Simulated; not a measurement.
# Hf6Si4Al2, a composed functional: a self-consistent calculation at fixed positions

Program: an electronic-structure code (development build), plane waves with its own PAW datasets. The cell is a known structure type with other elements put in, at an estimated volume. It was generated, and needn't be a real material.

## Input

Lengths are in Å, energies in eV and positions fractional. Keys for the starting density, mixing and convergence are left out.

```yaml
crystal:
  lattice:
    - [1.721848, 2.982329, 0.0]
    - [-1.721848, 2.982329, 0.0]
    - [0.0, 0.0, 20.996237]
  atoms:
    - { symbol: Hf, position: [0.0, 0.0, 0.0] }
    - { symbol: Hf, position: [0.0, 0.0, 0.5] }
    - { symbol: Si, position: [0.3333, 0.3334, 0.5701] }
    - { symbol: Si, position: [0.6666, 0.6667, 0.0701] }
    - { symbol: Si, position: [0.3333, 0.3334, 0.9299] }
    - { symbol: Si, position: [0.6667, 0.6667, 0.4299] }
    - { symbol: Hf, position: [0.3333, 0.3334, 0.129] }
    - { symbol: Hf, position: [0.6666, 0.6667, 0.629] }
    - { symbol: Hf, position: [0.3333, 0.3334, 0.371] }
    - { symbol: Hf, position: [0.6667, 0.6667, 0.871] }
    - { symbol: Al, position: [0.0, 0.0, 0.25] }
    - { symbol: Al, position: [0.0, 0.0, 0.75] }
kpoints:
  mp_grid: { grid: [6, 6, 1], shift: [0.0, 0.0, 0.0] }
magnetization:
  spin_polarized: false
scf:
  occupations: { method: fermi_dirac }
  lower_state_search: "off"
hamiltonian:
  pseudopotentials: { kind: paw }
  xc: { exchange: { rpw86: 0.16, rpbe: 0.84 }, correlation: lyp }
basis:
  ecutwfc: 420
```

## Result

- Free energy: -98032.8463 eV per cell, -8169.4039 eV per atom (its zero depends on the PAW datasets)
- Energy extrapolated to zero smearing: -98032.7752 eV per cell
- Valence electrons: 178
- k-points at the start of the run: 13
- Spin: not polarised

Electrons near each atom are the smooth valence density's integral over a sphere (radii in Å: Hf 1.40, Si 1.40, Al 1.40). The spheres may overlap, only waves up to 11 Å⁻¹ are summed, and the values aren't ionic charges.

| Atom | Electrons |
|---|---|
| Hf 1 | 24.61 |
| Hf 2 | 24.61 |
| Si 3 | 4.61 |
| Si 4 | 4.61 |
| Si 5 | 4.61 |
| Si 6 | 4.61 |
| Hf 7 | 24.38 |
| Hf 8 | 24.38 |
| Hf 9 | 24.38 |
| Hf 10 | 24.38 |
| Al 11 | 1.82 |
| Al 12 | 1.82 |

Long-wave Fourier components of the smooth valence density, as its integral over the cell times exp(-iG·r), in electrons:

| h k l | d, Å | Re | Im |
|---|---|---|---|
| 0 0 2 | 10.498 | 49.0 | 0.00 |
| 0 0 4 | 5.249 | -42.9 | 0.00 |
| 0 0 6 | 3.499 | 41.7 | 0.00 |
| 1 0 0 | 2.982 | -1.21 | -0.01 |
| 1 1 0 | 2.982 | -1.21 | 0.01 |
| 0 1 0 | 2.982 | -1.22 | 0.01 |
| 1 0 1 | 2.953 | -41.4 | 0.00 |
| 1 0 -1 | 2.953 | 41.4 | 0.01 |
| 1 1 1 | 2.953 | 41.4 | 0.00 |
| 1 1 -1 | 2.953 | -41.4 | 0.01 |
| 0 1 1 | 2.953 | -41.4 | 0.01 |
| 0 1 -1 | 2.953 | 41.4 | -0.01 |
| 1 0 2 | 2.869 | 33.3 | 0.01 |
| 1 0 -2 | 2.869 | 33.3 | -0.01 |

This state isn't known to be the ground state.
